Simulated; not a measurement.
# Li4Ag2Al2, r2SCAN: a self-consistent calculation at fixed positions

Program: an electronic-structure code (development build), plane waves with its own PAW datasets. The cell is a slab in vacuum. It was generated, and needn't be a real material.

## Input

Lengths are in Å, energies in eV and positions fractional. Keys for the starting density, mixing and convergence are left out.

```yaml
crystal:
  lattice:
    - [4.557024, 0.0, 0.0]
    - [-2.26888, 3.944124, 0.0]
    - [0.0, 0.0, 23.57039804]
  atoms:
    - { symbol: Li, position: [0.788748, 0.155898, 0.47537032] }
    - { symbol: Li, position: [0.121669, 0.810751, 0.63937817] }
    - { symbol: Ag, position: [0.808449, 0.184924, 0.36062183] }
    - { symbol: Ag, position: [0.155287, 0.828842, 0.51918133] }
    - { symbol: Al, position: [0.126734, 0.881683, 0.39650571] }
    - { symbol: Al, position: [0.492259, 0.539015, 0.55940819] }
    - { symbol: Li, position: [0.456298, 0.527078, 0.43962364] }
    - { symbol: Li, position: [0.86767, 0.262176, 0.59447877] }
kpoints:
  mp_grid: { grid: [5, 5, 1], shift: [0.5, 0.0, 0.0] }
magnetization:
  spin_polarized: false
scf:
  occupations: { method: fermi_dirac }
  lower_state_search: "off"
hamiltonian:
  pseudopotentials: { kind: paw }
  xc: r2scan
efield:
  axis: 3
  dipole_correction: true
basis:
  ecutwfc: 500
```

## Result

- Free energy: -17108.2060 eV per cell, -2138.5257 eV per atom (its zero depends on the PAW datasets)
- Energy extrapolated to zero smearing: -17108.1526 eV per cell
- Valence electrons: 56
- k-points at the start of the run: 13
- Spin: not polarised

Electrons near each atom are the smooth valence density's integral over a sphere (radii in Å: Li 1.40, Ag 1.40, Al 1.40). The spheres may overlap, only waves up to 11 Å⁻¹ are summed, and the values aren't ionic charges.

| Atom | Electrons |
|---|---|
| Li 1 | 2.69 |
| Li 2 | 2.41 |
| Ag 3 | 18.00 |
| Ag 4 | 18.11 |
| Al 5 | 1.85 |
| Al 6 | 1.89 |
| Li 7 | 2.65 |
| Li 8 | 2.68 |

Long-wave Fourier components of the smooth valence density, as the integral over the cell of the density times exp(-iG·r), in electrons:

| h k l | d, Å | Re | Im |
|---|---|---|---|
| 0 0 1 | 23.570 | -45.9 | -10.6 |
| 0 0 2 | 11.785 | 22.7 | 11.9 |
| 0 0 3 | 7.857 | -2.06 | -2.14 |
| 0 0 4 | 5.893 | -4.32 | -11.8 |
| 0 0 5 | 4.714 | -3.67 | 20.2 |
| 1 0 0 | 3.950 | 14.6 | 2.28 |
| 0 1 0 | 3.944 | 12.2 | -1.09 |
| 1 -1 0 | 3.942 | -18.1 | -1.62 |
| 0 0 6 | 3.928 | 16.1 | -18.1 |
| 1 0 1 | 3.896 | -0.04 | 0.77 |
| 1 0 -1 | 3.896 | -23.7 | 3.50 |
| 0 1 1 | 3.890 | -21.9 | -6.64 |
| 0 1 -1 | 3.890 | 2.09 | 0.33 |
| 1 -1 1 | 3.888 | 24.0 | 10.3 |

This state isn't known to be the ground state.
